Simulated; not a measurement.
# Sr2Ti2O6, PBE: a self-consistent calculation at fixed positions

Program: an electronic-structure code (development build), plane waves with its own PAW datasets. The cell is a known structure type with other elements put in, at an estimated volume. It was generated, and needn't be a real material.

## Input

Lengths are in Å, energies in eV and positions fractional. Keys for the starting density, mixing and convergence are left out.

```yaml
crystal:
  lattice:
    - [3.93679308, 0.0, 0.0]
    - [0.01058449, 3.936784, 0.0]
    - [0.02116899, 0.02111053, 7.87352769]
  atoms:
    - { symbol: Sr, position: [0.0, 0.0, 0.0] }
    - { symbol: Sr, position: [0.0, 0.0, 0.5] }
    - { symbol: Ti, position: [0.4864, 0.4864, 0.2432] }
    - { symbol: Ti, position: [0.4864, 0.4864, 0.7432] }
    - { symbol: O, position: [0.5093, 0.5093, 0.00905] }
    - { symbol: O, position: [0.5093, 0.5093, 0.50905] }
    - { symbol: O, position: [0.0181, 0.5093, 0.25465] }
    - { symbol: O, position: [0.0181, 0.5093, 0.75465] }
    - { symbol: O, position: [0.5093, 0.0181, 0.25465] }
    - { symbol: O, position: [0.5093, 0.0181, 0.75465] }
kpoints:
  mp_grid: { grid: [5, 5, 3], shift: [0.0, 0.0, 0.5] }
magnetization:
  spin_polarized: false
scf:
  occupations: { method: methfessel_paxton, width: 0.0233 }
hamiltonian:
  pseudopotentials: { kind: paw }
  xc: pbe
basis:
  ecutwfc: 420
```

## Result

- Free energy: -15508.9178 eV per cell, -1550.8918 eV per atom (its zero depends on the PAW datasets)
- Energy extrapolated to zero smearing: -15508.9178 eV per cell
- Valence electrons: 80
- k-points at the start of the run: 24
- Spin: not polarised

Electrons near each atom are the smooth valence density's integral over a sphere (radii in Å: Sr 1.40, Ti 1.40, O 0.95). The spheres may overlap, only waves up to 11 Å⁻¹ are summed, and the values aren't ionic charges.

| Atom | Electrons |
|---|---|
| Sr 1 | 8.04 |
| Sr 2 | 8.04 |
| Ti 3 | 12.21 |
| Ti 4 | 12.21 |
| O 5 | 5.74 |
| O 6 | 5.74 |
| O 7 | 5.74 |
| O 8 | 5.74 |
| O 9 | 5.74 |
| O 10 | 5.74 |

Long-wave Fourier components of the smooth valence density, as its integral over the cell times exp(-iG·r), in electrons:

| h k l | d, Å | Re | Im |
|---|---|---|---|
| 0 1 0 | 3.937 | -15.3 | -1.46 |
| 1 0 0 | 3.937 | -15.3 | -1.46 |
| 0 0 2 | 3.937 | -15.3 | -1.46 |
| 1 1 0 | 2.788 | 13.4 | 4.35 |
| 0 1 2 | 2.788 | 13.4 | 4.35 |
| 1 0 2 | 2.788 | 13.4 | 4.35 |
| 1 -1 0 | 2.780 | 13.3 | 0.00 |
| 0 1 -2 | 2.780 | 13.3 | 0.00 |
| 1 0 -2 | 2.780 | 13.3 | 0.00 |
| 1 1 2 | 2.279 | 16.3 | -7.87 |
| 1 1 -2 | 2.271 | 16.3 | -2.63 |
| 1 -1 2 | 2.271 | 16.3 | -2.63 |
| 1 -1 -2 | 2.271 | 16.3 | 2.63 |
| 0 2 0 | 1.968 | 31.2 | -1.19 |

This state isn't known to be the ground state.
